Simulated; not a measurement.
# FeO3Ba, r2SCAN: a self-consistent calculation at fixed positions

Program: an electronic-structure code (development build), plane waves with its own PAW datasets. The cell is strained, with displaced atoms. It was generated, and needn't be a real material.

## Input

Lengths are in Å, energies in eV and positions fractional. Keys for the starting density, mixing and convergence are left out.

```yaml
crystal:
  lattice:
    - [4.119856, 0.038814, 0.100226]
    - [0.038814, 4.086727, 0.036447]
    - [0.100226, 0.036447, 4.060351]
  atoms:
    - { symbol: Fe, position: [0.522654, 0.54443, 0.52536] }
    - { symbol: O, position: [0.485822, 0.460076, 0.021311] }
    - { symbol: O, position: [0.025513, 0.497277, 0.500122] }
    - { symbol: O, position: [0.499054, 0.971329, 0.522074] }
    - { symbol: Ba, position: [0.986567, 0.984701, 0.994039] }
kpoints:
  mp_grid: { grid: [5, 5, 5], shift: [0.0, 0.0, 0.0] }
magnetization:
  spin_polarized: false
scf:
  occupations: { method: tetrahedron }
  lower_state_search: "off"
hamiltonian:
  pseudopotentials: { kind: paw }
  xc: r2scan
basis:
  ecutwfc: 500
```

## Result

- Free energy: -12156.6203 eV per cell, -2431.3241 eV per atom (its zero depends on the PAW datasets)
- Valence electrons: 44
- k-points at the start of the run: 63
- Spin: not polarised

Electrons near each atom are the smooth valence density's integral over a sphere (radii in Å: Fe 1.40, O 0.95, Ba 1.40). The spheres may overlap, only waves up to 11 Å⁻¹ are summed, and the values aren't ionic charges.

| Atom | Electrons |
|---|---|
| Fe 1 | 16.11 |
| O 2 | 5.57 |
| O 3 | 5.58 |
| O 4 | 5.65 |
| Ba 5 | 7.38 |

Long-wave Fourier components of the smooth valence density, as its integral over the cell times exp(-iG·r), in electrons:

| h k l | d, Å | Re | Im |
|---|---|---|---|
| 1 0 0 | 4.116 | -12.6 | 0.95 |
| 0 1 0 | 4.086 | -12.2 | 3.64 |
| 0 0 1 | 4.056 | -12.5 | 2.27 |
| 1 0 1 | 2.962 | 9.48 | -2.60 |
| 1 1 0 | 2.926 | 8.73 | -2.71 |
| 0 1 1 | 2.904 | 8.78 | -4.94 |
| 1 -1 0 | 2.873 | 9.72 | 2.33 |
| 0 1 -1 | 2.854 | 10.2 | -4.09 |
| 1 0 -1 | 2.821 | 9.64 | 0.68 |
| 1 1 1 | 2.428 | 5.05 | 6.36 |
| 1 -1 1 | 2.369 | 2.92 | -2.64 |
| 1 1 -1 | 2.322 | 2.80 | 5.08 |
| 1 -1 -1 | 2.321 | 3.46 | -3.79 |
| 2 0 0 | 2.058 | 18.4 | -2.63 |

This state isn't known to be the ground state.
